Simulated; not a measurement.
# Fe4Bi4O2, a composed functional: a self-consistent calculation at fixed positions

Program: an electronic-structure code (development build), plane waves with its own PAW datasets. The cell is a known structure type with other elements put in, at an estimated volume. It was generated, and needn't be a real material.

## Input

Lengths are in Å, energies in eV and positions fractional. Keys for the starting density, mixing and convergence are left out.

```yaml
crystal:
  lattice:
    - [-3.8834024, 5.00508808, 0.0]
    - [3.8834024, 0.0, 5.05196388]
    - [3.8834024, 5.00508808, 0.0]
  atoms:
    - { symbol: Fe, position: [0.5, 0.0, 0.5] }
    - { symbol: Fe, position: [0.5, 0.0, 0.0] }
    - { symbol: Fe, position: [0.0, 0.5, 0.5] }
    - { symbol: Fe, position: [0.5, 0.5, 0.5] }
    - { symbol: Bi, position: [0.32412, 0.64824, 0.92588] }
    - { symbol: Bi, position: [0.92588, 0.85176, 0.32412] }
    - { symbol: Bi, position: [0.67588, 0.35176, 0.07412] }
    - { symbol: Bi, position: [0.07412, 0.14824, 0.67588] }
    - { symbol: O, position: [0.625, 0.25, 0.625] }
    - { symbol: O, position: [0.375, 0.75, 0.375] }
kpoints:
  mp_grid: { grid: [4, 4, 4], shift: [0.5, 0.5, 0.5] }
magnetization:
  spin_polarized: false
scf:
  occupations: { method: fermi_dirac }
  lower_state_search: "off"
hamiltonian:
  pseudopotentials: { kind: paw }
  xc: { exchange: { slater: 0.14, rpw86: 0.86 }, correlation: pbe }
basis:
  ecutwfc: 420
```

## Result

- Free energy: -68739.8929 eV per cell, -6873.9893 eV per atom (its zero depends on the PAW datasets)
- Energy extrapolated to zero smearing: -68739.5610 eV per cell
- Valence electrons: 136
- k-points at the start of the run: 15
- Spin: not polarised

Electrons near each atom are the smooth valence density's integral over a sphere (radii in Å: Fe 1.40, Bi 1.40, O 0.95). The spheres may overlap, only waves up to 11 Å⁻¹ are summed, and the values aren't ionic charges.

| Atom | Electrons |
|---|---|
| Fe 1 | 16.01 |
| Fe 2 | 16.01 |
| Fe 3 | 16.01 |
| Fe 4 | 16.01 |
| Bi 5 | 12.98 |
| Bi 6 | 12.98 |
| Bi 7 | 12.98 |
| Bi 8 | 12.98 |
| O 9 | 5.63 |
| O 10 | 5.63 |

Long-wave Fourier components of the smooth valence density, as its integral over the cell times exp(-iG·r), in electrons:

| h k l | d, Å | Re | Im |
|---|---|---|---|
| 0 0 1 | 5.245 | -25.5 | 0.00 |
| 0 1 1 | 5.245 | 25.5 | 0.00 |
| 1 0 0 | 5.245 | -25.5 | 0.00 |
| 1 -1 0 | 5.245 | -25.5 | 0.00 |
| 1 1 1 | 3.556 | 20.1 | 0.00 |
| 1 -1 1 | 3.556 | -20.1 | 0.00 |
| 1 0 -1 | 3.079 | -17.2 | 0.00 |
| 1 -2 -1 | 3.079 | 17.2 | 0.00 |
| 0 1 2 | 3.068 | -41.1 | 0.00 |
| 2 -1 0 | 3.068 | 41.1 | 0.00 |
| 0 1 -1 | 2.953 | -1.21 | 0.00 |
| 0 2 1 | 2.953 | 1.21 | 0.00 |
| 1 1 0 | 2.953 | 1.21 | 0.00 |
| 1 -2 0 | 2.953 | 1.21 | 0.00 |

This state isn't known to be the ground state.
